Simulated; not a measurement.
# GdGe6Cr6, a composed functional: a self-consistent calculation at fixed positions

Program: an electronic-structure code (development build), plane waves with its own PAW datasets. The cell is a known structure type with other elements put in, at an estimated volume. It was generated, and needn't be a real material.

## Input

Lengths are in Å, energies in eV and positions fractional. Keys for the starting density, mixing and convergence are left out.

```yaml
crystal:
  lattice:
    - [2.628025, 4.551868, 0.0]
    - [-2.628025, 4.551868, 0.0]
    - [0.0, 0.0, 8.43377]
  atoms:
    - { symbol: Gd, position: [0.0, 0.0, 0.0] }
    - { symbol: Ge, position: [0.3333, 0.3334, 0.5] }
    - { symbol: Ge, position: [0.6666, 0.6667, 0.5] }
    - { symbol: Ge, position: [0.3333, 0.3334, 0.0] }
    - { symbol: Ge, position: [0.6666, 0.6667, 0.0] }
    - { symbol: Ge, position: [0.0, 0.0, 0.346] }
    - { symbol: Ge, position: [0.0, 0.0, 0.654] }
    - { symbol: Cr, position: [0.5, 0.5, 0.259] }
    - { symbol: Cr, position: [0.5, 0.0, 0.259] }
    - { symbol: Cr, position: [0.0, 0.5, 0.259] }
    - { symbol: Cr, position: [0.0, 0.5, 0.741] }
    - { symbol: Cr, position: [0.5, 0.0, 0.741] }
    - { symbol: Cr, position: [0.5, 0.5, 0.741] }
kpoints:
  mp_grid: { grid: [4, 4, 2], shift: [0.0, 0.0, 0.5] }
magnetization:
  spin_polarized: false
scf:
  occupations: { method: fermi_dirac }
hamiltonian:
  pseudopotentials: { kind: paw }
  xc: { exchange: r2scan, correlation: pbesol }
basis:
  ecutwfc: 500
```

## Result

- Free energy: -55516.9751 eV per cell, -4270.5365 eV per atom (its zero depends on the PAW datasets)
- Energy extrapolated to zero smearing: -55516.7681 eV per cell
- Valence electrons: 186
- k-points at the start of the run: 16 (the crystal's symmetry wasn't imposed)
- Spin: not polarised

Electrons near each atom are the smooth valence density's integral over a sphere (radii in Å: Gd 1.40, Ge 1.40, Cr 1.40). The spheres may overlap, only waves up to 11 Å⁻¹ are summed, and the values aren't ionic charges.

| Atom | Electrons |
|---|---|
| Gd 1 | 15.93 |
| Ge 2 | 13.22 |
| Ge 3 | 13.22 |
| Ge 4 | 13.18 |
| Ge 5 | 13.18 |
| Ge 6 | 13.12 |
| Ge 7 | 13.12 |
| Cr 8 | 13.53 |
| Cr 9 | 13.53 |
| Cr 10 | 13.53 |
| Cr 11 | 13.53 |
| Cr 12 | 13.53 |
| Cr 13 | 13.53 |

Long-wave Fourier components of the smooth valence density, as its integral over the cell times exp(-iG·r), in electrons:

| h k l | d, Å | Re | Im |
|---|---|---|---|
| 0 0 1 | 8.434 | -2.92 | 0.00 |
| 0 1 0 | 4.552 | -9.26 | 0.01 |
| 1 0 0 | 4.552 | -9.26 | -0.01 |
| 1 1 0 | 4.552 | -9.25 | 0.00 |
| 0 0 2 | 4.217 | -16.6 | 0.00 |
| 0 1 1 | 4.006 | 1.50 | 0.00 |
| 0 1 -1 | 4.006 | 1.50 | 0.00 |
| 1 0 1 | 4.006 | 1.50 | 0.00 |
| 1 0 -1 | 4.006 | 1.50 | 0.00 |
| 1 1 1 | 4.006 | 1.50 | 0.00 |
| 1 1 -1 | 4.006 | 1.50 | 0.00 |
| 0 1 2 | 3.093 | 3.12 | 0.01 |
| 0 1 -2 | 3.093 | 3.12 | 0.01 |
| 1 0 2 | 3.093 | 3.12 | -0.01 |

This state isn't known to be the ground state.
